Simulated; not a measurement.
# Ti3O12Ba4, r2SCAN: a self-consistent calculation at fixed positions

Program: an electronic-structure code (development build), plane waves with its own PAW datasets. The cell is a crystal's, with a point defect. It was generated, and needn't be a real material.

## Input

Lengths are in Å, energies in eV and positions fractional. Keys for the starting density, mixing and convergence are left out.

```yaml
crystal:
  lattice:
    - [3.97856774, 3.97856774, 0.0]
    - [-3.97856774, 3.97856774, 0.0]
    - [0.0, 0.0, 7.95713549]
  atoms:
    - { symbol: Ti, position: [0.0, 0.0, 0.5] }
    - { symbol: Ti, position: [0.5, 0.5, 0.0] }
    - { symbol: Ti, position: [0.5, 0.5, 0.5] }
    - { symbol: O, position: [0.245017878, 0.754982122, 0.0], spin: 0.6667 }
    - { symbol: O, position: [0.25, 0.75, 0.5] }
    - { symbol: O, position: [0.754982122, 0.245017878, 0.0], spin: 0.6667 }
    - { symbol: O, position: [0.75, 0.25, 0.5] }
    - { symbol: O, position: [0.245017878, 0.245017878, 0.0], spin: 0.6667 }
    - { symbol: O, position: [0.25, 0.25, 0.5] }
    - { symbol: O, position: [0.754982122, 0.754982122, 0.0], spin: 0.6667 }
    - { symbol: O, position: [0.75, 0.75, 0.5] }
    - { symbol: O, position: [0.0, 0.0, 0.245017878], spin: 0.6667 }
    - { symbol: O, position: [0.0, 0.0, 0.754982122], spin: 0.6667 }
    - { symbol: O, position: [0.5, 0.5, 0.25] }
    - { symbol: O, position: [0.5, 0.5, 0.75] }
    - { symbol: Ba, position: [0.5, 0.0, 0.25] }
    - { symbol: Ba, position: [0.5, 0.0, 0.75] }
    - { symbol: Ba, position: [0.0, 0.5, 0.25] }
    - { symbol: Ba, position: [0.0, 0.5, 0.75] }
kpoints:
  mp_grid: { grid: [3, 3, 3], shift: [0.0, 0.0, 0.0] }
magnetization:
  spin_polarized: true
scf:
  occupations: { method: fermi_dirac, width: 0.0505 }
hamiltonian:
  pseudopotentials: { kind: paw }
  xc: r2scan
basis:
  ecutwfc: 500
```

## Result

- Free energy: -38213.7484 eV per cell, -2011.2499 eV per atom (its zero depends on the PAW datasets)
- Energy extrapolated to zero smearing: -38213.7092 eV per cell
- Valence electrons: 148
- k-points at the start of the run: 6
- Spin: collinear
- Total spin moment of the cell: about 4.0 μB

Electrons near each atom are the smooth valence density's integral over a sphere (radii in Å: Ti 1.40, O 0.95, Ba 1.40). The spheres may overlap, only waves up to 11 Å⁻¹ are summed, and the values aren't ionic charges. The spin moments are the program's own, from other spheres that don't overlap.

| Atom | Electrons | Spin moment, μB |
|---|---|---|
| Ti 1 | 11.66 | -0.09 |
| Ti 2 | 11.61 | -0.16 |
| Ti 3 | 11.72 | -0.02 |
| O 4 | 5.49 | 0.64 |
| O 5 | 5.75 | 0.06 |
| O 6 | 5.49 | 0.64 |
| O 7 | 5.75 | 0.06 |
| O 8 | 5.49 | 0.64 |
| O 9 | 5.75 | 0.06 |
| O 10 | 5.49 | 0.64 |
| O 11 | 5.75 | 0.06 |
| O 12 | 5.50 | 0.59 |
| O 13 | 5.50 | 0.59 |
| O 14 | 5.74 | 0.10 |
| O 15 | 5.74 | 0.10 |
| Ba 16 | 7.43 | -0.01 |
| Ba 17 | 7.43 | -0.01 |
| Ba 18 | 7.43 | -0.01 |
| Ba 19 | 7.43 | -0.01 |

Long-wave Fourier components of the smooth valence density, as its integral over the cell times exp(-iG·r), in electrons:

| h k l | d, Å | Re | Im |
|---|---|---|---|
| 0 0 1 | 7.957 | -10.5 | 0.00 |
| 0 1 0 | 5.627 | -9.20 | 0.00 |
| 1 0 0 | 5.627 | -9.20 | 0.00 |
| 0 1 1 | 4.594 | -8.15 | 0.00 |
| 0 1 -1 | 4.594 | -8.15 | 0.00 |
| 1 0 1 | 4.594 | -8.15 | 0.00 |
| 1 0 -1 | 4.594 | -8.15 | 0.00 |
| 0 0 2 | 3.979 | 25.4 | 0.00 |
| 1 1 0 | 3.979 | 25.5 | 0.00 |
| 1 -1 0 | 3.979 | 25.5 | 0.00 |
| 1 1 1 | 3.558 | -7.59 | 0.00 |
| 1 1 -1 | 3.558 | -7.59 | 0.00 |
| 1 -1 1 | 3.558 | -7.59 | 0.00 |
| 1 -1 -1 | 3.558 | -7.59 | 0.00 |

This state isn't known to be the ground state.
